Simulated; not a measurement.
# Ga4Au4Ca4, PBE: a self-consistent calculation at fixed positions

Program: an electronic-structure code (development build), plane waves with its own PAW datasets. The cell matches entry 1510615 of the Crystallography Open Database, at 0.981 times its volume per atom.

## Input

Lengths are in Å, energies in eV and positions fractional. Keys for the starting density, mixing and convergence are left out.

```yaml
crystal:
  lattice:
    - [7.234641, 0.0, 0.0]
    - [0.0, 4.512461, 0.0]
    - [0.0, 0.0, 7.682708]
  atoms:
    - { symbol: Ga, position: [0.1807, 0.25, 0.0792] }
    - { symbol: Ga, position: [0.3193, 0.75, 0.5792] }
    - { symbol: Ga, position: [0.6807, 0.25, 0.4208] }
    - { symbol: Ga, position: [0.8193, 0.75, 0.9208] }
    - { symbol: Au, position: [0.2947, 0.25, 0.4063] }
    - { symbol: Au, position: [0.2053, 0.75, 0.9063] }
    - { symbol: Au, position: [0.7947, 0.25, 0.0937] }
    - { symbol: Au, position: [0.7053, 0.75, 0.5937] }
    - { symbol: Ca, position: [0.0062, 0.25, 0.6994] }
    - { symbol: Ca, position: [0.4938, 0.75, 0.1994] }
    - { symbol: Ca, position: [0.5062, 0.25, 0.8006] }
    - { symbol: Ca, position: [0.9938, 0.75, 0.3006] }
kpoints:
  mp_grid: { grid: [3, 4, 3], shift: [0.5, 0.5, 0.5] }
magnetization:
  spin_polarized: false
scf:
  occupations: { method: fermi_dirac }
  lower_state_search: "off"
hamiltonian:
  pseudopotentials: { kind: paw }
  xc: pbe
basis:
  ecutwfc: 420
```

## Result

- Free energy: -75005.4515 eV per cell, -6250.4543 eV per atom (its zero depends on the PAW datasets)
- Energy extrapolated to zero smearing: -75005.3624 eV per cell
- Valence electrons: 168
- k-points at the start of the run: 8
- Spin: not polarised

Electrons near each atom are the smooth valence density's integral over a sphere (radii in Å: Ga 1.40, Au 1.40, Ca 1.40). The spheres may overlap, only waves up to 11 Å⁻¹ are summed, and the values aren't ionic charges.

| Atom | Electrons |
|---|---|
| Ga 1 | 12.09 |
| Ga 2 | 12.09 |
| Ga 3 | 12.09 |
| Ga 4 | 12.09 |
| Au 5 | 17.96 |
| Au 6 | 17.96 |
| Au 7 | 17.96 |
| Au 8 | 17.96 |
| Ca 9 | 8.51 |
| Ca 10 | 8.51 |
| Ca 11 | 8.51 |
| Ca 12 | 8.51 |

Long-wave Fourier components of the smooth valence density, as its integral over the cell times exp(-iG·r), in electrons:

| h k l | d, Å | Re | Im |
|---|---|---|---|
| 1 0 1 | 5.267 | 21.8 | 0.00 |
| 1 0 -1 | 5.267 | 21.8 | 0.00 |
| 0 1 1 | 3.891 | -25.3 | 0.00 |
| 0 1 -1 | 3.891 | 25.3 | 0.00 |
| 0 0 2 | 3.841 | 22.0 | 0.00 |
| 2 0 0 | 3.617 | -45.9 | 0.00 |
| 1 1 1 | 3.427 | 10.9 | 0.00 |
| 1 1 -1 | 3.427 | 10.9 | 0.00 |
| 1 -1 1 | 3.427 | -10.9 | 0.00 |
| 1 -1 -1 | 3.427 | -10.9 | 0.00 |
| 1 0 2 | 3.393 | 15.9 | 0.00 |
| 1 0 -2 | 3.393 | -15.9 | 0.00 |
| 2 0 1 | 3.273 | 2.73 | 0.00 |
| 2 0 -1 | 3.273 | -2.73 | 0.00 |

This state isn't known to be the ground state.
